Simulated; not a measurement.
# Tb3InN, PBE: a self-consistent calculation at fixed positions

Program: an electronic-structure code (development build), plane waves with its own PAW datasets. The cell matches entry 1533893 of the Crystallography Open Database, at 0.990 times its volume per atom.

## Input

Lengths are in Å, energies in eV and positions fractional. Keys for the starting density, mixing and convergence are left out.

```yaml
crystal:
  lattice:
    - [4.79664316, 0.0, 0.0]
    - [0.0, 4.79664316, 0.0]
    - [0.0, 0.0, 4.79664316]
  atoms:
    - { symbol: Tb, position: [0.5, 0.5, 0.0] }
    - { symbol: Tb, position: [0.0, 0.5, 0.5] }
    - { symbol: Tb, position: [0.5, 0.0, 0.5] }
    - { symbol: In, position: [0.0, 0.0, 0.0] }
    - { symbol: "N", position: [0.5, 0.5, 0.5] }
kpoints:
  mp_grid: { grid: [4, 4, 4], shift: [0.0, 0.0, 0.0] }
magnetization:
  spin_polarized: true
scf:
  occupations: { method: methfessel_paxton, width: 0.1087 }
hamiltonian:
  pseudopotentials: { kind: paw }
  xc: pbe
basis:
  ecutwfc: 420
```

## Result

- Free energy: -35817.7098 eV per cell, -7163.5420 eV per atom (its zero depends on the PAW datasets)
- Energy extrapolated to zero smearing: -35817.7155 eV per cell
- Valence electrons: 75
- k-points at the start of the run: 10
- Spin: collinear
- Total spin moment of the cell: about 17.9 μB

Electrons near each atom are the smooth valence density's integral over a sphere (radii in Å: Tb 1.40, In 1.40, N 1.02). The spheres may overlap, only waves up to 11 Å⁻¹ are summed, and the values aren't ionic charges. The spin moments are the program's own, from other spheres that don't overlap.

| Atom | Electrons | Spin moment, μB |
|---|---|---|
| Tb 1 | 16.85 | 5.79 |
| Tb 2 | 16.85 | 5.79 |
| Tb 3 | 16.85 | 5.79 |
| In 4 | 11.56 | -0.02 |
| N 5 | 4.89 | -0.01 |

Long-wave Fourier components of the smooth valence density, as its integral over the cell times exp(-iG·r), in electrons:

| h k l | d, Å | Re | Im |
|---|---|---|---|
| 0 0 1 | 4.797 | -9.15 | 0.00 |
| 0 1 0 | 4.797 | -9.15 | 0.00 |
| 1 0 0 | 4.797 | -9.15 | 0.00 |
| 0 1 1 | 3.392 | -0.38 | 0.00 |
| 0 1 -1 | 3.392 | -0.38 | 0.00 |
| 1 0 1 | 3.392 | -0.38 | 0.00 |
| 1 0 -1 | 3.392 | -0.38 | 0.00 |
| 1 1 0 | 3.392 | -0.38 | 0.00 |
| 1 -1 0 | 3.392 | -0.38 | 0.00 |
| 1 1 1 | 2.769 | 36.1 | 0.00 |
| 1 1 -1 | 2.769 | 36.1 | 0.00 |
| 1 -1 1 | 2.769 | 36.1 | 0.00 |
| 1 -1 -1 | 2.769 | 36.1 | 0.00 |
| 0 0 2 | 2.398 | 37.1 | 0.00 |

This state isn't known to be the ground state. An open f shell has many self-consistent states, and a run often ends in a higher one.
